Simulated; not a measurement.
# ZnGeLi2, r2SCAN: a self-consistent calculation at fixed positions

Program: an electronic-structure code (development build), plane waves with its own PAW datasets. The cell is a slab in vacuum. It was generated, and needn't be a real material.

## Input

Lengths are in Å, energies in eV and positions fractional. Keys for the starting density, mixing and convergence are left out.

```yaml
crystal:
  lattice:
    - [7.585005, 0.0, 0.0]
    - [-1.258891, -4.207789, 0.0]
    - [0.0, 0.0, 18.29021095]
  atoms:
    - { symbol: Zn, position: [0.933431, 0.648018, 0.48544081] }
    - { symbol: Ge, position: [0.559327, 0.484886, 0.46472947] }
    - { symbol: Li, position: [0.273032, 0.831387, 0.51329636] }
    - { symbol: Li, position: [0.640054, 0.998836, 0.53527053] }
kpoints:
  mp_grid: { grid: [3, 4, 1], shift: [0.0, 0.0, 0.0] }
magnetization:
  spin_polarized: false
scf:
  occupations: { method: fermi_dirac }
  lower_state_search: "off"
hamiltonian:
  pseudopotentials: { kind: paw }
  xc: r2scan
efield:
  axis: 3
  dipole_correction: true
basis:
  ecutwfc: 500
```

## Result

- Free energy: -8035.7916 eV per cell, -2008.9479 eV per atom (its zero depends on the PAW datasets)
- Energy extrapolated to zero smearing: -8035.7180 eV per cell
- Valence electrons: 32
- k-points at the start of the run: 7
- Spin: not polarised

Electrons near each atom are the smooth valence density's integral over a sphere (radii in Å: Zn 1.40, Ge 1.40, Li 1.40). The spheres may overlap, only waves up to 11 Å⁻¹ are summed, and the values aren't ionic charges.

| Atom | Electrons |
|---|---|
| Zn 1 | 10.92 |
| Ge 2 | 12.59 |
| Li 3 | 2.41 |
| Li 4 | 2.55 |

Long-wave Fourier components of the smooth valence density, as the integral over the cell of the density times exp(-iG·r), in electrons:

| h k l | d, Å | Re | Im |
|---|---|---|---|
| 0 0 1 | 18.290 | -31.1 | -3.30 |
| 0 0 2 | 9.145 | 28.5 | 6.25 |
| 1 0 0 | 7.267 | -4.09 | 8.71 |
| 1 0 1 | 6.753 | 4.95 | -7.09 |
| 1 0 -1 | 6.753 | 2.47 | -9.79 |
| 0 0 3 | 6.097 | -24.7 | -8.59 |
| 1 0 2 | 5.689 | -5.04 | 5.17 |
| 1 0 -2 | 5.689 | -0.32 | 10.2 |
| 1 0 3 | 4.671 | 4.46 | -3.23 |
| 1 0 -3 | 4.671 | -2.07 | -9.86 |
| 0 0 4 | 4.573 | 20.5 | 10.2 |
| 0 1 0 | 4.208 | -14.0 | 8.65 |
| 1 -1 0 | 4.201 | 4.66 | -13.8 |
| 0 1 1 | 4.101 | 14.0 | -5.16 |

This state isn't known to be the ground state.
